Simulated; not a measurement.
# PrH2HoC2, r2SCAN: a self-consistent calculation at fixed positions

Program: an electronic-structure code (development build), plane waves with its own PAW datasets. The cell is a stack of two films. It was generated, and needn't be a real material.

## Input

Lengths are in Å, energies in eV and positions fractional. Keys for the starting density, mixing and convergence are left out.

```yaml
crystal:
  lattice:
    - [3.726099, -0.044021, 0.026794]
    - [1.822487, 3.415732, 0.026651]
    - [0.050517, 0.02712, 6.865725]
  atoms:
    - { symbol: Pr, position: [0.263935, 0.197916, 0.061263], spin: 2.0 }
    - { symbol: H, position: [0.621482, 0.533911, 0.161669] }
    - { symbol: H, position: [0.270925, 0.181565, 0.390862] }
    - { symbol: Ho, position: [0.44415, 0.200015, 0.591297], spin: 4.0 }
    - { symbol: C, position: [0.715557, 0.607013, 0.762991] }
    - { symbol: C, position: [0.883066, 0.300754, 0.846406] }
kpoints:
  mp_grid: { grid: [5, 5, 3], shift: [0.0, 0.5, 0.5] }
magnetization:
  spin_polarized: true
scf:
  occupations: { method: fermi_dirac, width: 0.0997 }
hamiltonian:
  pseudopotentials: { kind: paw }
  xc: r2scan
basis:
  ecutwfc: 500
```

## Result

- Free energy: -18813.4740 eV per cell, -3135.5790 eV per atom (its zero depends on the PAW datasets)
- Energy extrapolated to zero smearing: -18813.4045 eV per cell
- Valence electrons: 44
- k-points at the start of the run: 38
- Spin: collinear
- Total spin moment of the cell: about 6.4 μB

Electrons near each atom are the smooth valence density's integral over a sphere (radii in Å: Pr 1.40, H 0.66, Ho 1.40, C 1.06). The spheres may overlap, only waves up to 11 Å⁻¹ are summed, and the values aren't ionic charges. The spin moments are the program's own, from other spheres that don't overlap.

| Atom | Electrons | Spin moment, μB |
|---|---|---|
| Pr 1 | 10.81 | 1.81 |
| H 2 | 0.68 | 0.00 |
| H 3 | 0.87 | 0.00 |
| Ho 4 | 19.17 | 3.42 |
| C 5 | 4.49 | 0.00 |
| C 6 | 4.80 | -0.01 |

Long-wave Fourier components of the smooth valence density, as its integral over the cell times exp(-iG·r), in electrons:

| h k l | d, Å | Re | Im |
|---|---|---|---|
| 0 0 1 | 6.865 | -3.70 | 11.4 |
| 0 1 0 | 3.437 | 3.34 | -21.8 |
| 0 0 2 | 3.433 | 6.85 | -14.8 |
| 1 0 0 | 3.308 | -13.4 | -7.25 |
| 1 1 0 | 3.243 | -15.4 | 3.85 |
| 0 1 1 | 3.083 | 2.03 | 4.72 |
| 0 1 -1 | 3.063 | -8.00 | 5.46 |
| 1 0 1 | 2.991 | 7.61 | -4.44 |
| 1 0 -1 | 2.970 | 14.2 | 5.85 |
| 1 1 1 | 2.951 | 0.32 | -14.3 |
| 1 1 -1 | 2.914 | 6.32 | -8.93 |
| 0 1 2 | 2.439 | -6.04 | -11.9 |
| 0 1 -2 | 2.419 | 14.4 | -4.05 |
| 1 0 2 | 2.393 | -10.9 | 4.80 |

This state isn't known to be the ground state. An open f shell has many self-consistent states, and a run often ends in a higher one.
